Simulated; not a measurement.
# Li2PbSiS4, PBE: a self-consistent calculation at fixed positions

Program: an electronic-structure code (development build), plane waves with its own PAW datasets. The cell is strained, with displaced atoms. It was generated, and needn't be a real material.

## Input

Lengths are in Å, energies in eV and positions fractional. Keys for the starting density, mixing and convergence are left out.

```yaml
crystal:
  lattice:
    - [-3.089538, 3.205055, 3.851519]
    - [3.27464, -3.220678, 4.019241]
    - [3.213353, 3.344493, -3.864573]
  atoms:
    - { symbol: Li, position: [0.717863, 0.200843, 0.448386] }
    - { symbol: Li, position: [0.271459, 0.832979, 0.559322] }
    - { symbol: Pb, position: [0.493224, 0.548434, 0.076192] }
    - { symbol: Si, position: [0.923283, 0.996463, 0.961251] }
    - { symbol: S, position: [0.385699, 0.329851, 0.430115] }
    - { symbol: S, position: [0.666002, 0.020393, 0.040113] }
    - { symbol: S, position: [0.911058, 0.876363, 0.587998] }
    - { symbol: S, position: [0.996124, 0.628404, 0.981048] }
kpoints:
  mp_grid: { grid: [4, 4, 4], shift: [0.5, 0.5, 0.5] }
magnetization:
  spin_polarized: false
scf:
  occupations: { method: methfessel_paxton, width: 0.0737 }
  lower_state_search: "off"
hamiltonian:
  pseudopotentials: { kind: paw }
  xc: pbe
basis:
  ecutwfc: 420
```

## Result

- Free energy: -16563.5067 eV per cell, -2070.4383 eV per atom (its zero depends on the PAW datasets)
- Energy extrapolated to zero smearing: -16563.5067 eV per cell
- Valence electrons: 48
- k-points at the start of the run: 32
- Spin: not polarised

Electrons near each atom are the smooth valence density's integral over a sphere (radii in Å: Li 1.40, Pb 1.40, Si 1.40, S 1.32). The spheres may overlap, only waves up to 11 Å⁻¹ are summed, and the values aren't ionic charges.

| Atom | Electrons |
|---|---|
| Li 1 | 3.21 |
| Li 2 | 2.71 |
| Pb 3 | 11.85 |
| Si 4 | 4.37 |
| S 5 | 5.20 |
| S 6 | 5.83 |
| S 7 | 5.58 |
| S 8 | 5.27 |

Long-wave Fourier components of the smooth valence density, as its integral over the cell times exp(-iG·r), in electrons:

| h k l | d, Å | Re | Im |
|---|---|---|---|
| 0 1 0 | 5.121 | -3.66 | 4.94 |
| 0 1 -1 | 5.044 | -4.10 | 0.25 |
| 1 0 0 | 5.018 | -6.63 | 4.05 |
| 1 0 -1 | 4.888 | -4.00 | -4.78 |
| 0 0 1 | 4.695 | 7.97 | -4.32 |
| 1 -1 0 | 4.519 | 9.89 | 1.56 |
| 1 1 -1 | 3.932 | 2.37 | 1.40 |
| 1 -1 1 | 3.273 | 4.45 | 2.42 |
| 1 -1 -1 | 3.240 | 0.15 | 7.67 |
| 1 1 0 | 3.061 | 8.48 | 8.39 |
| 0 2 -1 | 3.022 | 15.8 | -9.37 |
| 1 1 -2 | 2.970 | 6.44 | 12.3 |
| 2 0 -1 | 2.914 | 11.0 | -2.43 |
| 0 1 1 | 2.799 | -8.37 | 7.91 |

This state isn't known to be the ground state.
